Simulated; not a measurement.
# Yb4Ga8Li4, PBE: a self-consistent calculation at fixed positions

Program: an electronic-structure code (development build), plane waves with its own PAW datasets. The cell is a known structure type with other elements put in, then strained and with its atoms displaced. It was generated, and needn't be a real material.

## Input

Lengths are in Å, energies in eV and positions fractional. Keys for the starting density, mixing and convergence are left out.

```yaml
crystal:
  lattice:
    - [7.811922, 0.065172, 0.072706]
    - [0.031871, 3.928036, -0.013156]
    - [0.09638, -0.035662, 10.525426]
  atoms:
    - { symbol: Yb, position: [0.167136, 0.274429, 0.367245] }
    - { symbol: Yb, position: [0.35998, 0.725762, 0.854068] }
    - { symbol: Yb, position: [0.569332, 0.271153, 0.14319] }
    - { symbol: Yb, position: [0.868744, 0.776641, 0.638869] }
    - { symbol: Ga, position: [0.103215, 0.218411, 0.680082] }
    - { symbol: Ga, position: [0.345118, 0.756027, 0.184378] }
    - { symbol: Ga, position: [0.666584, 0.237359, 0.818868] }
    - { symbol: Ga, position: [0.859995, 0.760324, 0.339347] }
    - { symbol: Ga, position: [0.230074, 0.253058, 0.069004] }
    - { symbol: Ga, position: [0.274615, 0.737037, 0.542426] }
    - { symbol: Ga, position: [0.762785, 0.185917, 0.436626] }
    - { symbol: Ga, position: [0.754281, 0.730082, 0.925266] }
    - { symbol: Li, position: [0.484442, 0.214714, 0.58572] }
    - { symbol: Li, position: [0.031191, 0.730127, 0.107437] }
    - { symbol: Li, position: [0.00831, 0.282819, 0.903576] }
    - { symbol: Li, position: [0.508752, 0.768095, 0.40683] }
kpoints:
  mp_grid: { grid: [3, 5, 2], shift: [0.0, 0.0, 0.5] }
magnetization:
  spin_polarized: false
scf:
  occupations: { method: fermi_dirac }
  lower_state_search: "off"
hamiltonian:
  pseudopotentials: { kind: paw }
  xc: pbe
basis:
  ecutwfc: 420
```

## Result

- Free energy: -86265.9424 eV per cell, -5391.6214 eV per atom (its zero depends on the PAW datasets)
- Energy extrapolated to zero smearing: -86265.6610 eV per cell
- Valence electrons: 212
- k-points at the start of the run: 15
- Spin: not polarised

Electrons near each atom are the smooth valence density's integral over a sphere (radii in Å: Yb 1.40, Ga 1.40, Li 1.40). The spheres may overlap, only waves up to 11 Å⁻¹ are summed, and the values aren't ionic charges.

| Atom | Electrons |
|---|---|
| Yb 1 | 22.07 |
| Yb 2 | 21.94 |
| Yb 3 | 22.10 |
| Yb 4 | 22.12 |
| Ga 5 | 12.08 |
| Ga 6 | 12.35 |
| Ga 7 | 12.17 |
| Ga 8 | 12.28 |
| Ga 9 | 12.25 |
| Ga 10 | 12.09 |
| Ga 11 | 12.37 |
| Ga 12 | 12.13 |
| Li 13 | 2.82 |
| Li 14 | 2.84 |
| Li 15 | 2.88 |
| Li 16 | 2.95 |

Long-wave Fourier components of the smooth valence density, as its integral over the cell times exp(-iG·r), in electrons:

| h k l | d, Å | Re | Im |
|---|---|---|---|
| 0 0 1 | 10.524 | -5.04 | 0.02 |
| 1 0 0 | 7.810 | -2.76 | -8.89 |
| 1 0 1 | 6.328 | -51.8 | 5.65 |
| 1 0 -1 | 6.217 | -26.8 | -12.8 |
| 0 0 2 | 5.262 | -7.56 | 4.64 |
| 1 0 2 | 4.402 | -0.32 | 1.62 |
| 1 0 -2 | 4.327 | 5.69 | -2.97 |
| 0 1 0 | 3.928 | 0.61 | 0.87 |
| 2 0 0 | 3.905 | -42.2 | 9.44 |
| 0 1 -1 | 3.688 | 20.7 | -6.07 |
| 2 0 1 | 3.683 | -10.3 | -9.66 |
| 0 1 1 | 3.671 | -39.3 | 0.97 |
| 2 0 -1 | 3.639 | 28.1 | -4.57 |
| 1 1 0 | 3.532 | 0.18 | 11.6 |

This state isn't known to be the ground state.
